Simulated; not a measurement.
# Ca4C6Li2H2, r2SCAN: a self-consistent calculation at fixed positions

Program: an electronic-structure code (development build), plane waves with its own PAW datasets. The cell is a slab in vacuum. It was generated, and needn't be a real material.

## Input

Lengths are in Å, energies in eV and positions fractional. Keys for the starting density, mixing and convergence are left out.

```yaml
crystal:
  lattice:
    - [7.121142, 0.0, 0.0]
    - [-0.146064, -6.875714, 0.0]
    - [0.0, 0.0, 12.284997]
  atoms:
    - { symbol: Ca, position: [0.675141, 0.168187, 0.078211] }
    - { symbol: Ca, position: [0.174202, 0.311082, 0.079192] }
    - { symbol: Ca, position: [0.32353, 0.81113, 0.082981] }
    - { symbol: Ca, position: [0.805405, 0.688721, 0.077274] }
    - { symbol: C, position: [0.122433, 0.632551, 0.233814] }
    - { symbol: C, position: [0.629119, 0.882121, 0.242079] }
    - { symbol: C, position: [0.859762, 0.35332, 0.235005] }
    - { symbol: C, position: [0.352299, 0.128423, 0.237932] }
    - { symbol: C, position: [0.475319, 0.993308, 0.239254] }
    - { symbol: C, position: [0.006179, 0.475481, 0.231628] }
    - { symbol: Li, position: [0.989968, 0.993906, 0.23796] }
    - { symbol: Li, position: [0.490404, 0.494974, 0.238143] }
    - { symbol: H, position: [0.011763, 0.994965, 0.076419] }
    - { symbol: H, position: [0.493271, 0.504276, 0.084785] }
kpoints:
  mp_grid: { grid: [3, 3, 1], shift: [0.0, 0.5, 0.0] }
magnetization:
  spin_polarized: false
scf:
  occupations: { method: methfessel_paxton, width: 0.1108 }
  lower_state_search: "off"
hamiltonian:
  pseudopotentials: { kind: paw }
  xc: r2scan
basis:
  ecutwfc: 500
```

## Result

- Free energy: -9232.8550 eV per cell, -659.4896 eV per atom (its zero depends on the PAW datasets)
- Energy extrapolated to zero smearing: -9232.8541 eV per cell
- Valence electrons: 72
- k-points at the start of the run: 5
- Spin: not polarised

Electrons near each atom are the smooth valence density's integral over a sphere (radii in Å: Ca 1.40, C 1.06, Li 1.40, H 0.66). The spheres may overlap, only waves up to 11 Å⁻¹ are summed, and the values aren't ionic charges.

| Atom | Electrons |
|---|---|
| Ca 1 | 8.40 |
| Ca 2 | 8.42 |
| Ca 3 | 8.44 |
| Ca 4 | 8.37 |
| C 5 | 3.93 |
| C 6 | 3.91 |
| C 7 | 3.97 |
| C 8 | 4.06 |
| C 9 | 4.67 |
| C 10 | 4.60 |
| Li 11 | 2.45 |
| Li 12 | 2.45 |
| H 13 | 0.63 |
| H 14 | 0.64 |

Long-wave Fourier components of the smooth valence density, as its integral over the cell times exp(-iG·r), in electrons:

| h k l | d, Å | Re | Im |
|---|---|---|---|
| 0 0 1 | 12.285 | 37.1 | -48.4 |
| 1 0 0 | 7.120 | -0.61 | -0.38 |
| 0 1 0 | 6.876 | 1.70 | -0.23 |
| 1 0 1 | 6.160 | -1.16 | 0.50 |
| 1 0 -1 | 6.160 | 0.48 | 0.01 |
| 0 0 2 | 6.143 | -7.40 | -34.1 |
| 0 1 1 | 6.000 | 0.22 | -0.85 |
| 0 1 -1 | 6.000 | 0.95 | 1.39 |
| 1 -1 0 | 4.999 | -10.9 | 1.96 |
| 1 1 0 | 4.894 | -11.7 | -1.02 |
| 1 0 2 | 4.651 | -0.76 | 1.29 |
| 1 0 -2 | 4.651 | 0.03 | 1.09 |
| 1 -1 1 | 4.630 | -1.76 | 10.5 |
| 1 -1 -1 | 4.630 | -4.08 | -7.89 |

This state isn't known to be the ground state.
